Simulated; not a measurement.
# Ca4Bi8, PBE: a self-consistent calculation at fixed positions

Program: an electronic-structure code (development build), plane waves with its own PAW datasets. The cell is strained, with displaced atoms. It was generated, and needn't be a real material.

## Input

Lengths are in Å, energies in eV and positions fractional. Keys for the starting density, mixing and convergence are left out.

```yaml
crystal:
  lattice:
    - [4.513368, 0.029855, 0.032579]
    - [2.202437, -8.310317, -0.012058]
    - [-0.063989, -0.030642, -9.072388]
  atoms:
    - { symbol: Ca, position: [0.067673, 0.805369, 0.352854] }
    - { symbol: Ca, position: [0.144377, 0.780091, 0.87759] }
    - { symbol: Ca, position: [0.896175, 0.1911, 0.118238] }
    - { symbol: Ca, position: [0.956841, 0.18233, 0.656038] }
    - { symbol: Bi, position: [0.468234, 0.124443, 0.36069] }
    - { symbol: Bi, position: [0.443148, 0.146438, 0.88488] }
    - { symbol: Bi, position: [0.55569, 0.860869, 0.112792] }
    - { symbol: Bi, position: [0.553663, 0.888291, 0.635607] }
    - { symbol: Bi, position: [0.744959, 0.50745, 0.377249] }
    - { symbol: Bi, position: [0.703373, 0.503937, 0.875589] }
    - { symbol: Bi, position: [0.319148, 0.494314, 0.133071] }
    - { symbol: Bi, position: [0.344854, 0.472026, 0.622787] }
kpoints:
  mp_grid: { grid: [4, 2, 2], shift: [0.5, 0.0, 0.0] }
magnetization:
  spin_polarized: false
scf:
  occupations: { method: fermi_dirac }
  lower_state_search: "off"
hamiltonian:
  pseudopotentials: { kind: paw }
  xc: pbe
basis:
  ecutwfc: 420
```

## Result

- Free energy: -106444.6351 eV per cell, -8870.3863 eV per atom (its zero depends on the PAW datasets)
- Energy extrapolated to zero smearing: -106444.5895 eV per cell
- Valence electrons: 160
- k-points at the start of the run: 8
- Spin: not polarised

Electrons near each atom are the smooth valence density's integral over a sphere (radii in Å: Ca 1.40, Bi 1.40). The spheres may overlap, only waves up to 11 Å⁻¹ are summed, and the values aren't ionic charges.

| Atom | Electrons |
|---|---|
| Ca 1 | 8.47 |
| Ca 2 | 8.54 |
| Ca 3 | 8.53 |
| Ca 4 | 8.52 |
| Bi 5 | 12.90 |
| Bi 6 | 12.98 |
| Bi 7 | 12.96 |
| Bi 8 | 12.92 |
| Bi 9 | 12.91 |
| Bi 10 | 12.99 |
| Bi 11 | 12.95 |
| Bi 12 | 12.94 |

Long-wave Fourier components of the smooth valence density, as its integral over the cell times exp(-iG·r), in electrons:

| h k l | d, Å | Re | Im |
|---|---|---|---|
| 0 0 1 | 9.072 | 4.88 | -0.09 |
| 0 1 0 | 8.325 | -5.37 | -2.37 |
| 0 1 1 | 6.154 | 3.04 | 1.29 |
| 0 1 -1 | 6.113 | -2.93 | 0.50 |
| 0 0 2 | 4.536 | -4.81 | 0.28 |
| 1 0 0 | 4.370 | -31.3 | 1.44 |
| 1 1 0 | 4.341 | -3.98 | 0.18 |
| 0 2 0 | 4.162 | 16.4 | -0.05 |
| 0 1 2 | 3.994 | -0.18 | -1.83 |
| 0 1 -2 | 3.972 | -3.12 | 3.59 |
| 1 0 -1 | 3.961 | -5.32 | 0.94 |
| 1 1 -1 | 3.934 | -0.46 | -2.91 |
| 1 0 1 | 3.913 | -0.09 | -4.12 |
| 1 1 1 | 3.898 | 7.71 | 0.04 |

This state isn't known to be the ground state.
